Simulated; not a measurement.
# Ni8Th4, PBE: a self-consistent calculation at fixed positions

Program: an electronic-structure code (development build), plane waves with its own PAW datasets. The cell is strained, with displaced atoms. It was generated, and needn't be a real material.

## Input

Lengths are in Å, energies in eV and positions fractional. Keys for the starting density, mixing and convergence are left out.

```yaml
crystal:
  lattice:
    - [6.038768, 3.530362, -0.126094]
    - [-1.946193, 3.414783, -0.027046]
    - [1.950491, 3.356855, 7.480154]
  atoms:
    - { symbol: Ni, position: [0.030333, 0.368069, 0.249574] }
    - { symbol: Ni, position: [0.520055, 0.877107, 0.258756] }
    - { symbol: Ni, position: [0.307162, 0.611622, 0.752566] }
    - { symbol: Ni, position: [0.806969, 0.144199, 0.733927] }
    - { symbol: Ni, position: [0.200871, 0.892403, 0.257153] }
    - { symbol: Ni, position: [0.71215, 0.366274, 0.246501] }
    - { symbol: Ni, position: [0.453568, 0.107086, 0.758006] }
    - { symbol: Ni, position: [0.948121, 0.622101, 0.751798] }
    - { symbol: Th, position: [0.000676, 0.985867, 0.006554] }
    - { symbol: Th, position: [0.515518, 0.527745, 0.008394] }
    - { symbol: Th, position: [0.251108, 0.285381, 0.493936] }
    - { symbol: Th, position: [0.762818, 0.727675, 0.482751] }
kpoints:
  mp_grid: { grid: [3, 5, 3], shift: [0.0, 0.5, 0.0] }
magnetization:
  spin_polarized: false
scf:
  occupations: { method: fermi_dirac }
  lower_state_search: "off"
hamiltonian:
  pseudopotentials: { kind: paw }
  xc: pbe
basis:
  ecutwfc: 420
```

## Result

- Free energy: -99656.8369 eV per cell, -8304.7364 eV per atom (its zero depends on the PAW datasets)
- Energy extrapolated to zero smearing: -99656.6560 eV per cell
- Valence electrons: 192
- k-points at the start of the run: 23
- Spin: not polarised

Electrons near each atom are the smooth valence density's integral over a sphere (radii in Å: Ni 1.38, Th 1.40). The spheres may overlap, only waves up to 11 Å⁻¹ are summed, and the values aren't ionic charges.

| Atom | Electrons |
|---|---|
| Ni 1 | 18.13 |
| Ni 2 | 18.07 |
| Ni 3 | 17.93 |
| Ni 4 | 18.00 |
| Ni 5 | 18.10 |
| Ni 6 | 18.07 |
| Ni 7 | 17.95 |
| Ni 8 | 17.98 |
| Th 9 | 8.61 |
| Th 10 | 8.63 |
| Th 11 | 8.61 |
| Th 12 | 8.64 |

Long-wave Fourier components of the smooth valence density, as the integral over the cell of the density times exp(-iG·r), in electrons:

| h k l | d, Å | Re | Im |
|---|---|---|---|
| 0 0 1 | 7.552 | -1.65 | -2.45 |
| 1 0 0 | 6.435 | 1.51 | 0.64 |
| 1 0 1 | 6.258 | -1.83 | -1.33 |
| 1 0 -1 | 4.158 | -0.43 | 0.75 |
| 1 0 2 | 4.017 | 4.36 | -2.49 |
| 0 1 0 | 3.816 | -1.01 | -1.84 |
| 0 1 1 | 3.791 | -0.82 | -2.26 |
| 0 0 2 | 3.776 | -97.0 | 2.18 |
| 2 0 1 | 3.495 | -38.9 | -2.52 |
| 1 1 1 | 3.441 | -37.6 | -2.60 |
| 1 -1 0 | 3.410 | -38.0 | -0.65 |
| 2 0 0 | 3.217 | 4.40 | 11.4 |
| 1 1 0 | 3.167 | 1.43 | -9.00 |
| 2 0 2 | 3.129 | -3.34 | -9.17 |

This state isn't known to be the ground state. Spin polarisation was switched off, and a magnetic state may lie much lower.
